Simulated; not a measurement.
# In3Dy, HSE06: a self-consistent calculation at fixed positions

Program: an electronic-structure code (development build), plane waves with its own PAW datasets. The cell is a known structure type with other elements put in, at an estimated volume. It was generated, and needn't be a real material.

## Input

Lengths are in Å, energies in eV and positions fractional. Keys for the starting density, mixing and convergence are left out.

```yaml
crystal:
  lattice:
    - [4.584822, 0.0, 0.0]
    - [0.0, 4.584822, 0.0]
    - [0.0, 0.0, 4.584822]
  atoms:
    - { symbol: In, position: [0.0, 0.5, 0.5], spin: 0.0 }
    - { symbol: In, position: [0.5, 0.0, 0.5], spin: 0.0 }
    - { symbol: In, position: [0.5, 0.5, 0.0], spin: 0.0 }
    - { symbol: Dy, position: [0.0, 0.0, 0.0], spin: 5.0 }
kpoints:
  mp_grid: { grid: [2, 2, 2], shift: [0, 0, 0] }
magnetization:
  spin_polarized: true
scf:
  occupations: { method: fermi_dirac }
hamiltonian:
  pseudopotentials: { kind: paw }
  xc: hse06
basis:
  ecutwfc: 420
```

## Result

The hybrid ran on the mesh above. Its free energy and density were then corrected to a 4×4×4 mesh, by adding the change that a PBE run showed between the two meshes.

- Free energy: -27413.6329 eV per cell, -6853.4082 eV per atom (its zero depends on the PAW datasets)
- Valence electrons: 59
- Spin: collinear
- Total spin moment of the cell: about 4.8 μB

Electrons near each atom are the smooth valence density's integral over a sphere (radii in Å: In 1.40, Dy 1.40). The spheres may overlap, only waves up to 11 Å⁻¹ are summed, and the values aren't ionic charges. The spin moments are the program's own, from other spheres that don't overlap.

| Atom | Electrons | Spin moment, μB |
|---|---|---|
| In 1 | 11.51 | 0.01 |
| In 2 | 11.51 | 0.01 |
| In 3 | 11.51 | 0.01 |
| Dy 4 | 17.73 | 5.14 |

Long-wave Fourier components of the smooth valence density, as its integral over the cell times exp(-iG·r), in electrons:

| h k l | d, Å | Re | Im |
|---|---|---|---|
| 0 0 1 | 4.585 | 5.82 | 0.00 |
| 0 1 0 | 4.585 | 5.82 | 0.00 |
| 1 0 0 | 4.585 | 5.82 | 0.00 |
| 0 1 1 | 3.242 | 4.99 | 0.00 |
| 0 1 -1 | 3.242 | 4.99 | 0.00 |
| 1 0 1 | 3.242 | 4.99 | 0.00 |
| 1 0 -1 | 3.242 | 4.99 | 0.00 |
| 1 1 0 | 3.242 | 4.99 | 0.00 |
| 1 -1 0 | 3.242 | 4.99 | 0.00 |
| 1 1 1 | 2.647 | 31.3 | 0.00 |
| 1 1 -1 | 2.647 | 31.3 | 0.00 |
| 1 -1 1 | 2.647 | 31.3 | 0.00 |
| 1 -1 -1 | 2.647 | 31.3 | 0.00 |
| 0 0 2 | 2.292 | 26.9 | 0.00 |

This state isn't known to be the ground state. A hybrid can settle in a wrong state on a partly filled d or f shell, so these values are doubtful.
